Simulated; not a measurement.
# Li2CaF8Hf, a composed functional: a self-consistent calculation at fixed positions

Program: an electronic-structure code (development build), plane waves with its own PAW datasets. The cell is disordered. It was generated, and needn't be a real material.

## Input

Lengths are in Å, energies in eV and positions fractional. Keys for the starting density, mixing and convergence are left out.

```yaml
crystal:
  lattice:
    - [5.818014, 0.107069, 0.006246]
    - [-0.277098, 4.92074, -0.695247]
    - [0.977468, -0.87323, 5.230656]
  atoms:
    - { symbol: Li, position: [0.223825, 0.369823, 0.510472] }
    - { symbol: Ca, position: [0.764504, 0.842027, 0.688595] }
    - { symbol: F, position: [0.896929, 0.394018, 0.326517] }
    - { symbol: F, position: [0.684029, 0.379453, 0.78862] }
    - { symbol: F, position: [0.727502, 0.137183, 0.167821] }
    - { symbol: F, position: [0.05449, 0.700385, 0.92569] }
    - { symbol: F, position: [0.099283, 0.464326, 0.085855] }
    - { symbol: F, position: [0.60531, 0.359763, 0.489433] }
    - { symbol: F, position: [0.815229, 0.550626, 0.104332] }
    - { symbol: F, position: [0.95847, 0.309937, 0.828397] }
    - { symbol: Hf, position: [0.420736, 0.787093, 0.235572] }
    - { symbol: Li, position: [0.266497, 0.054978, 0.860723] }
kpoints:
  mp_grid: { grid: [3, 4, 4], shift: [0.5, 0.0, 0.0] }
magnetization:
  spin_polarized: false
scf:
  occupations: { method: gaussian, width: 0.0412 }
  lower_state_search: "off"
hamiltonian:
  pseudopotentials: { kind: paw }
  xc: { exchange: { pbe: 0.17, b88: 0.83 }, correlation: pbe }
basis:
  ecutwfc: 420
```

## Result

- Free energy: -24436.0493 eV per cell, -2036.3374 eV per atom (its zero depends on the PAW datasets)
- Energy extrapolated to zero smearing: -24436.0488 eV per cell
- Valence electrons: 98
- k-points at the start of the run: 26
- Spin: not polarised

Electrons near each atom are the smooth valence density's integral over a sphere (radii in Å: Li 1.40, Ca 1.40, F 0.96, Hf 1.40). The spheres may overlap, only waves up to 11 Å⁻¹ are summed, and the values aren't ionic charges.

| Atom | Electrons |
|---|---|
| Li 1 | 2.67 |
| Ca 2 | 8.38 |
| F 3 | 6.72 |
| F 4 | 6.67 |
| F 5 | 6.69 |
| F 6 | 6.72 |
| F 7 | 6.75 |
| F 8 | 6.67 |
| F 9 | 6.77 |
| F 10 | 6.77 |
| Hf 11 | 23.54 |
| Li 12 | 2.68 |

Long-wave Fourier components of the smooth valence density, as its integral over the cell times exp(-iG·r), in electrons:

| h k l | d, Å | Re | Im |
|---|---|---|---|
| 1 0 0 | 5.724 | -2.05 | 14.6 |
| 0 0 1 | 5.054 | 13.0 | -16.7 |
| 0 1 0 | 4.738 | -16.2 | 7.46 |
| 1 0 1 | 4.171 | 3.70 | 13.1 |
| 0 1 -1 | 4.142 | -17.7 | 6.02 |
| 1 1 0 | 3.683 | 1.30 | -19.7 |
| 1 -1 0 | 3.618 | -29.5 | 7.44 |
| 1 -1 1 | 3.581 | 4.25 | 24.0 |
| 1 0 -1 | 3.495 | 21.4 | -18.3 |
| 1 1 -1 | 3.168 | 11.4 | 1.42 |
| 0 1 1 | 3.028 | 9.35 | 6.69 |
| 2 0 0 | 2.862 | 1.27 | 7.50 |
| 1 1 1 | 2.816 | -21.4 | -2.91 |
| 2 0 1 | 2.703 | 19.9 | -8.56 |

This state isn't known to be the ground state.
